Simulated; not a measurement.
# GeTaRh, revPBE: a self-consistent calculation at fixed positions

Program: an electronic-structure code (development build), plane waves with its own PAW datasets. The cell is a known structure type with other elements put in, then strained and with its atoms displaced. It was generated, and needn't be a real material.

## Input

Lengths are in Å, energies in eV and positions fractional. Keys for the starting density, mixing and convergence are left out.

```yaml
crystal:
  lattice:
    - [0.016574, 2.918385, 2.880852]
    - [2.775434, 0.020564, 2.876862]
    - [2.809576, 2.948537, -0.013578]
  atoms:
    - { symbol: Ge, position: [0.141948, 0.274032, 0.275275] }
    - { symbol: Ta, position: [0.901437, 0.016992, 0.05788] }
    - { symbol: Rh, position: [0.471882, 0.484868, 0.452371] }
kpoints:
  mp_grid: { grid: [6, 6, 5], shift: [0.5, 0.0, 0.5] }
magnetization:
  spin_polarized: false
scf:
  occupations: { method: fermi_dirac, width: 0.0199 }
  lower_state_search: "off"
hamiltonian:
  pseudopotentials: { kind: paw }
  xc: revpbe
basis:
  ecutwfc: 420
```

## Result

- Free energy: -20647.0947 eV per cell, -6882.3649 eV per atom (its zero depends on the PAW datasets)
- Energy extrapolated to zero smearing: -20647.0933 eV per cell
- Valence electrons: 44
- k-points at the start of the run: 90
- Spin: not polarised

Electrons near each atom are the smooth valence density's integral over a sphere (radii in Å: Ge 1.40, Ta 1.40, Rh 1.40). The spheres may overlap, only waves up to 11 Å⁻¹ are summed, and the values aren't ionic charges.

| Atom | Electrons |
|---|---|
| Ge 1 | 14.12 |
| Ta 2 | 11.55 |
| Rh 3 | 16.81 |

Long-wave Fourier components of the smooth valence density, as the integral over the cell of the density times exp(-iG·r), in electrons:

| h k l | d, Å | Re | Im |
|---|---|---|---|
| 0 0 1 | 3.336 | -5.86 | -16.3 |
| 1 1 1 | 3.314 | -6.23 | 4.30 |
| 1 0 0 | 3.289 | 0.92 | -5.69 |
| 0 1 0 | 3.282 | -5.81 | -12.0 |
| 1 0 1 | 2.923 | 7.16 | 1.61 |
| 1 1 0 | 2.886 | 7.20 | 1.04 |
| 0 1 1 | 2.784 | 5.67 | 4.02 |
| 0 1 -1 | 2.057 | 17.8 | -0.42 |
| 2 1 1 | 2.050 | 11.4 | 13.7 |
| 1 1 2 | 2.034 | 15.1 | 6.01 |
| 1 0 -1 | 2.010 | 13.5 | 7.51 |
| 1 -1 0 | 1.998 | 14.1 | 8.16 |
| 1 2 1 | 1.997 | 15.7 | 5.82 |
| 1 0 2 | 1.764 | -3.50 | 1.99 |

This state isn't known to be the ground state.
